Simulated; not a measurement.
# N2Ba4H2, r2SCAN with spin-orbit coupling: a self-consistent calculation at fixed positions

Program: an electronic-structure code (development build), plane waves with its own PAW datasets. The cell is strained, with displaced atoms. It was generated, and needn't be a real material.

## Input

Lengths are in Å, energies in eV and positions fractional. Keys for the starting density, mixing and convergence are left out.

```yaml
crystal:
  lattice:
    - [5.868724, 3.389024, 0.001808]
    - [-1.9557, 3.388087, -0.000841]
    - [0.001977, -2.259228, 6.634134]
  atoms:
    - { symbol: "N", position: [0.230459, 0.764019, 0.517443] }
    - { symbol: "N", position: [0.73762, 0.222655, 0.508722] }
    - { symbol: Ba, position: [0.114284, 0.388194, 0.71835] }
    - { symbol: Ba, position: [0.628415, 0.891445, 0.733564] }
    - { symbol: Ba, position: [0.392274, 0.149286, 0.297048] }
    - { symbol: Ba, position: [0.886028, 0.631107, 0.280549] }
    - { symbol: H, position: [0.002516, 0.002177, 0.009219] }
    - { symbol: H, position: [0.486959, 0.455561, 0.990285] }
kpoints:
  mp_grid: { grid: [3, 5, 3], shift: [0.5, 0.5, 0.0] }
magnetization:
  noncollinear: true
  spin_orbit: true
scf:
  occupations: { method: fermi_dirac }
hamiltonian:
  pseudopotentials: { kind: paw_fr }
  xc: r2scan
basis:
  ecutwfc: 500
```

## Result

- Free energy: -24610.5880 eV per cell, -3076.3235 eV per atom (its zero depends on the PAW datasets)
- Energy extrapolated to zero smearing: -24610.5875 eV per cell
- Valence electrons: 52
- k-points at the start of the run: 23
- Spin: spinor wavefunctions, with every site's spin moment under 0.01 μB

Electrons near each atom are the smooth valence density's integral over a sphere (radii in Å: N 1.02, Ba 1.40, H 0.66). The spheres may overlap, only waves up to 11 Å⁻¹ are summed, and the values aren't ionic charges.

| Atom | Electrons |
|---|---|
| N 1 | 4.76 |
| N 2 | 4.78 |
| Ba 3 | 7.49 |
| Ba 4 | 7.47 |
| Ba 5 | 7.46 |
| Ba 6 | 7.45 |
| H 7 | 0.63 |
| H 8 | 0.63 |

Long-wave Fourier components of the smooth valence density, as its integral over the cell times exp(-iG·r), in electrons:

| h k l | d, Å | Re | Im |
|---|---|---|---|
| 1 0 0 | 6.681 | 0.52 | 0.62 |
| 0 0 1 | 6.634 | -13.9 | 1.14 |
| 1 0 -1 | 5.159 | -0.26 | 0.29 |
| 1 0 1 | 4.357 | -0.06 | 0.76 |
| 0 1 -1 | 3.753 | -0.48 | -0.11 |
| 0 1 0 | 3.752 | 0.78 | -0.68 |
| 2 0 0 | 3.341 | -4.12 | -1.61 |
| 1 1 -1 | 3.340 | -3.64 | -1.67 |
| 1 -1 0 | 3.339 | -6.90 | -0.68 |
| 0 0 2 | 3.317 | -5.52 | 0.13 |
| 1 -1 1 | 3.208 | -5.71 | -0.57 |
| 1 1 0 | 3.207 | -6.13 | 3.31 |
| 2 0 -1 | 3.207 | -6.39 | 2.52 |
| 1 0 -2 | 3.191 | 0.27 | 0.74 |

This state isn't known to be the ground state.
